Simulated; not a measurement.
# Mo10B4Si2, r2SCAN: a self-consistent calculation at fixed positions

Program: an electronic-structure code (development build), plane waves with its own PAW datasets. The cell is strained, with displaced atoms. It was generated, and needn't be a real material.

## Input

Lengths are in Å, energies in eV and positions fractional. Keys for the starting density, mixing and convergence are left out.

```yaml
crystal:
  lattice:
    - [-0.027094, 5.765903, -0.043]
    - [5.900339, -0.027094, -0.024186]
    - [2.958855, 2.908931, -5.423837]
  atoms:
    - { symbol: Mo, position: [0.802912, 0.300849, 0.717785] }
    - { symbol: Mo, position: [0.312566, 0.471383, 0.712886] }
    - { symbol: Mo, position: [0.468882, 0.959053, 0.730528] }
    - { symbol: Mo, position: [0.984916, 0.817169, 0.726451] }
    - { symbol: Mo, position: [0.702756, 0.537764, 0.272382] }
    - { symbol: Mo, position: [0.175595, 0.693645, 0.289767] }
    - { symbol: Mo, position: [0.030298, 0.203706, 0.260435] }
    - { symbol: Mo, position: [0.53789, 0.030227, 0.271539] }
    - { symbol: Mo, position: [0.991892, 0.990842, 0.009254] }
    - { symbol: Mo, position: [0.4969, 0.502837, 0.00568] }
    - { symbol: B, position: [0.873966, 0.382475, 0.981737] }
    - { symbol: B, position: [0.359567, 0.115452, 0.014465] }
    - { symbol: B, position: [0.109752, 0.604757, 0.009792] }
    - { symbol: B, position: [0.635783, 0.885871, 0.009902] }
    - { symbol: Si, position: [0.242831, 0.252727, 0.525422] }
    - { symbol: Si, position: [0.742661, 0.74149, 0.508902] }
kpoints:
  mp_grid: { grid: [4, 4, 4], shift: [0.0, 0.5, 0.5] }
magnetization:
  spin_polarized: false
scf:
  occupations: { method: fermi_dirac }
  lower_state_search: "off"
hamiltonian:
  pseudopotentials: { kind: paw }
  xc: r2scan
basis:
  ecutwfc: 500
```

## Result

- Free energy: -51583.9498 eV per cell, -3223.9969 eV per atom (its zero depends on the PAW datasets)
- Energy extrapolated to zero smearing: -51583.8176 eV per cell
- Valence electrons: 160
- k-points at the start of the run: 32
- Spin: not polarised

Electrons near each atom are the smooth valence density's integral over a sphere (radii in Å: Mo 1.40, B 1.15, Si 1.40). The spheres may overlap, only waves up to 11 Å⁻¹ are summed, and the values aren't ionic charges.

| Atom | Electrons |
|---|---|
| Mo 1 | 13.24 |
| Mo 2 | 13.26 |
| Mo 3 | 13.14 |
| Mo 4 | 13.20 |
| Mo 5 | 13.31 |
| Mo 6 | 13.19 |
| Mo 7 | 13.24 |
| Mo 8 | 13.21 |
| Mo 9 | 13.68 |
| Mo 10 | 13.40 |
| B 11 | 3.39 |
| B 12 | 3.37 |
| B 13 | 3.50 |
| B 14 | 3.46 |
| Si 15 | 4.57 |
| Si 16 | 4.59 |

Long-wave Fourier components of the smooth valence density, as its integral over the cell times exp(-iG·r), in electrons:

| h k l | d, Å | Re | Im |
|---|---|---|---|
| 0 0 1 | 5.390 | 12.1 | -0.88 |
| 0 1 1 | 5.194 | 2.14 | 0.39 |
| 0 1 0 | 5.157 | 0.04 | 1.43 |
| 1 0 1 | 5.115 | 2.53 | -0.67 |
| 1 0 0 | 5.053 | 1.83 | 0.84 |
| 1 -1 0 | 4.143 | 0.43 | 0.46 |
| 1 1 1 | 4.104 | 0.71 | 2.98 |
| 1 -1 1 | 3.292 | 13.9 | -0.07 |
| 1 1 2 | 3.291 | 11.9 | -0.26 |
| 1 -1 -1 | 3.277 | 15.0 | 0.52 |
| 1 1 0 | 3.240 | 13.4 | 0.97 |
| 0 1 2 | 3.080 | -5.10 | 0.38 |
| 1 0 2 | 3.070 | -0.85 | -0.61 |
| 0 1 -1 | 3.058 | 1.60 | -1.07 |

This state isn't known to be the ground state.
